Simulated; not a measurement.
# Cu2Se2, PBE +U: a self-consistent calculation at fixed positions

Program: an electronic-structure code (development build), plane waves with its own PAW datasets. The cell is a known structure type with other elements put in, at an estimated volume. It was generated, and needn't be a real material.

## Input

Lengths are in Å, energies in eV and positions fractional. Keys for the starting density, mixing and convergence are left out.

```yaml
crystal:
  lattice:
    - [5.37042746, 2.68521373, 2.68521373]
    - [2.68521373, 5.37042746, 2.68521373]
    - [2.68521373, 2.68521373, 5.37042746]
  atoms:
    - { symbol: Cu, position: [0.0, 0.0, 0.0], spin: 1.0 }
    - { symbol: Cu, position: [0.5, 0.5, 0.5], spin: 1.0 }
    - { symbol: Se, position: [0.25, 0.25, 0.25] }
    - { symbol: Se, position: [0.75, 0.75, 0.75] }
kpoints:
  mp_grid: { grid: [6, 6, 6], shift: [0.0, 0.0, 0.0] }
magnetization:
  spin_polarized: true
scf:
  occupations: { method: fermi_dirac }
hamiltonian:
  pseudopotentials: { kind: paw }
  xc: pbe
  hubbard:
    projectors: all-electron-ortho-atomic
    sites: [{ species: Cu, l: d, u_eff: 2.48 }]
basis:
  ecutwfc: 420
```

## Result

- Free energy: -24187.7986 eV per cell, -6046.9496 eV per atom (its zero depends on the PAW datasets)
- Energy extrapolated to zero smearing: -24187.7539 eV per cell
- Valence electrons: 70
- k-points at the start of the run: 32
- Spin: collinear, with every site's spin moment under 0.01 μB

Electrons near each atom are the smooth valence density's integral over a sphere (radii in Å: Cu 1.40, Se 1.40). The spheres may overlap, only waves up to 11 Å⁻¹ are summed, and the values aren't ionic charges.

| Atom | Electrons |
|---|---|
| Cu 1 | 18.35 |
| Cu 2 | 18.35 |
| Se 3 | 14.97 |
| Se 4 | 14.97 |

Long-wave Fourier components of the smooth valence density, as the integral over the cell of the density times exp(-iG·r), in electrons:

| h k l | d, Å | Re | Im |
|---|---|---|---|
| 0 1 1 | 3.101 | 7.38 | 0.00 |
| 1 1 0 | 3.101 | 7.38 | 0.00 |
| 2 2 2 | 3.101 | 7.37 | 0.00 |
| 1 0 1 | 3.101 | 7.38 | 0.00 |
| 1 2 1 | 2.685 | 47.6 | 0.00 |
| 2 1 1 | 2.685 | 47.6 | 0.00 |
| 1 1 2 | 2.685 | 47.6 | 0.00 |
| 1 0 -1 | 1.899 | 36.6 | 0.00 |
| 1 -1 0 | 1.899 | 36.6 | 0.00 |
| 2 3 3 | 1.899 | 36.6 | 0.00 |
| 3 3 2 | 1.899 | 36.6 | 0.00 |
| 0 1 -1 | 1.899 | 36.6 | 0.00 |
| 3 2 3 | 1.899 | 36.6 | 0.00 |
| 0 0 2 | 1.619 | 6.52 | 0.00 |

This state isn't known to be the ground state.
